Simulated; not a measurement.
# O3YCa, BLYP: a self-consistent calculation at fixed positions

Program: an electronic-structure code (development build), plane waves with its own PAW datasets. The cell is a known structure type with other elements put in, at an estimated volume. It was generated, and needn't be a real material.

## Input

Lengths are in Å, energies in eV and positions fractional. Keys for the starting density, mixing and convergence are left out.

```yaml
crystal:
  lattice:
    - [4.201417, 0.0, 0.0]
    - [0.0, 4.201417, 0.0]
    - [0.0, 0.0, 4.201417]
  atoms:
    - { symbol: O, position: [0.5, 0.5, 0.0] }
    - { symbol: O, position: [0.0, 0.5, 0.5] }
    - { symbol: O, position: [0.5, 0.0, 0.5] }
    - { symbol: "Y", position: [0.5, 0.5, 0.5] }
    - { symbol: Ca, position: [0.0, 0.0, 0.0] }
kpoints:
  mp_grid: { grid: [4, 4, 4], shift: [0.5, 0.5, 0.5] }
magnetization:
  spin_polarized: false
scf:
  occupations: { method: fermi_dirac }
  lower_state_search: "off"
hamiltonian:
  pseudopotentials: { kind: paw }
  xc: blyp
basis:
  ecutwfc: 420
```

## Result

- Free energy: -7396.9890 eV per cell, -1479.3978 eV per atom (its zero depends on the PAW datasets)
- Energy extrapolated to zero smearing: -7396.8732 eV per cell
- Valence electrons: 39
- k-points at the start of the run: 4
- Spin: not polarised

Electrons near each atom are the smooth valence density's integral over a sphere (radii in Å: O 0.95, Y 1.40, Ca 1.40). The spheres may overlap, only waves up to 11 Å⁻¹ are summed, and the values aren't ionic charges.

| Atom | Electrons |
|---|---|
| O 1 | 5.66 |
| O 2 | 5.66 |
| O 3 | 5.66 |
| Y 4 | 9.68 |
| Ca 5 | 8.21 |

Long-wave Fourier components of the smooth valence density, as its integral over the cell times exp(-iG·r), in electrons:

| h k l | d, Å | Re | Im |
|---|---|---|---|
| 0 0 1 | 4.201 | -5.62 | 0.00 |
| 0 1 0 | 4.201 | -5.62 | 0.00 |
| 1 0 0 | 4.201 | -5.62 | 0.00 |
| 0 1 1 | 2.971 | 6.28 | 0.00 |
| 0 1 -1 | 2.971 | 6.28 | 0.00 |
| 1 0 1 | 2.971 | 6.28 | 0.00 |
| 1 0 -1 | 2.971 | 6.28 | 0.00 |
| 1 1 0 | 2.971 | 6.28 | 0.00 |
| 1 -1 0 | 2.971 | 6.28 | 0.00 |
| 1 1 1 | 2.426 | 12.0 | 0.00 |
| 1 1 -1 | 2.426 | 12.0 | 0.00 |
| 1 -1 1 | 2.426 | 12.0 | 0.00 |
| 1 -1 -1 | 2.426 | 12.0 | 0.00 |
| 0 0 2 | 2.101 | 16.8 | 0.00 |

This state isn't known to be the ground state.
